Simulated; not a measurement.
# CuVO4, PBE +U: a self-consistent calculation at fixed positions

Program: an electronic-structure code (development build), plane waves with its own PAW datasets. The cell is a known structure type with other elements put in, at an estimated volume. It was generated, and needn't be a real material.

## Input

Lengths are in Å, energies in eV and positions fractional. Keys for the starting density, mixing and convergence are left out.

```yaml
crystal:
  lattice:
    - [-2.338478, 2.338478, 3.168876]
    - [2.338478, -2.338478, 3.168876]
    - [2.338478, 2.338478, -3.168876]
  atoms:
    - { symbol: Cu, position: [0.0, 0.0, 0.0], spin: 1.0 }
    - { symbol: V, position: [0.25, 0.75, 0.5], spin: 2.0 }
    - { symbol: O, position: [0.389, 0.35, 0.503] }
    - { symbol: O, position: [0.65, 0.153, 0.039] }
    - { symbol: O, position: [0.847, 0.886, 0.497] }
    - { symbol: O, position: [0.114, 0.611, 0.961] }
kpoints:
  mp_grid: { grid: [5, 5, 5], shift: [0.5, 0.5, 0.5] }
magnetization:
  spin_polarized: true
scf:
  occupations: { method: fermi_dirac }
hamiltonian:
  pseudopotentials: { kind: paw }
  xc: pbe
  hubbard:
    projectors: all-electron-ortho-atomic
    sites:
      - { species: Cu, l: d, u_eff: 1.17 }
      - { species: V, l: d, u_eff: 4.19 }
      - { species: O, l: p, u_eff: 0.0 }
    v: [{ species: [Cu, O], l: [d, p], v: 0.68, r_cut: 2.194 }]
basis:
  ecutwfc: 420
```

## Result

- Free energy: -11797.6067 eV per cell, -1966.2678 eV per atom (its zero depends on the PAW datasets)
- Energy extrapolated to zero smearing: -11797.5489 eV per cell
- Valence electrons: 56
- k-points at the start of the run: 21
- Spin: collinear
- Total spin moment of the cell: about -0.2 μB

Electrons near each atom are the smooth valence density's integral over a sphere (radii in Å: Cu 1.40, V 1.40, O 0.95). The spheres may overlap, only waves up to 11 Å⁻¹ are summed, and the values aren't ionic charges. The spin moments are the program's own, from other spheres that don't overlap.

| Atom | Electrons | Spin moment, μB |
|---|---|---|
| Cu 1 | 19.91 | -0.20 |
| V 2 | 12.41 | 1.09 |
| O 3 | 5.53 | -0.33 |
| O 4 | 5.53 | -0.33 |
| O 5 | 5.53 | -0.33 |
| O 6 | 5.53 | -0.33 |

Long-wave Fourier components of the smooth valence density, as its integral over the cell times exp(-iG·r), in electrons:

| h k l | d, Å | Re | Im |
|---|---|---|---|
| 0 1 0 | 3.763 | 15.5 | 7.62 |
| 0 1 -1 | 3.763 | 15.5 | -7.62 |
| 1 0 0 | 3.763 | 15.5 | -7.62 |
| 1 0 -1 | 3.763 | 15.5 | 7.62 |
| 0 0 1 | 3.307 | 6.00 | 0.00 |
| 1 -1 0 | 3.307 | 6.00 | 0.00 |
| 1 1 -1 | 3.169 | 7.84 | 0.00 |
| 1 -1 1 | 2.338 | 5.48 | 0.00 |
| 1 -1 -1 | 2.338 | 5.48 | 0.00 |
| 0 2 -1 | 2.288 | 19.0 | -13.8 |
| 1 1 0 | 2.288 | 19.0 | 13.8 |
| 1 1 -2 | 2.288 | 19.0 | 13.8 |
| 2 0 -1 | 2.288 | 19.0 | -13.8 |
| 0 1 1 | 1.986 | 9.39 | -6.63 |

This state isn't known to be the ground state.
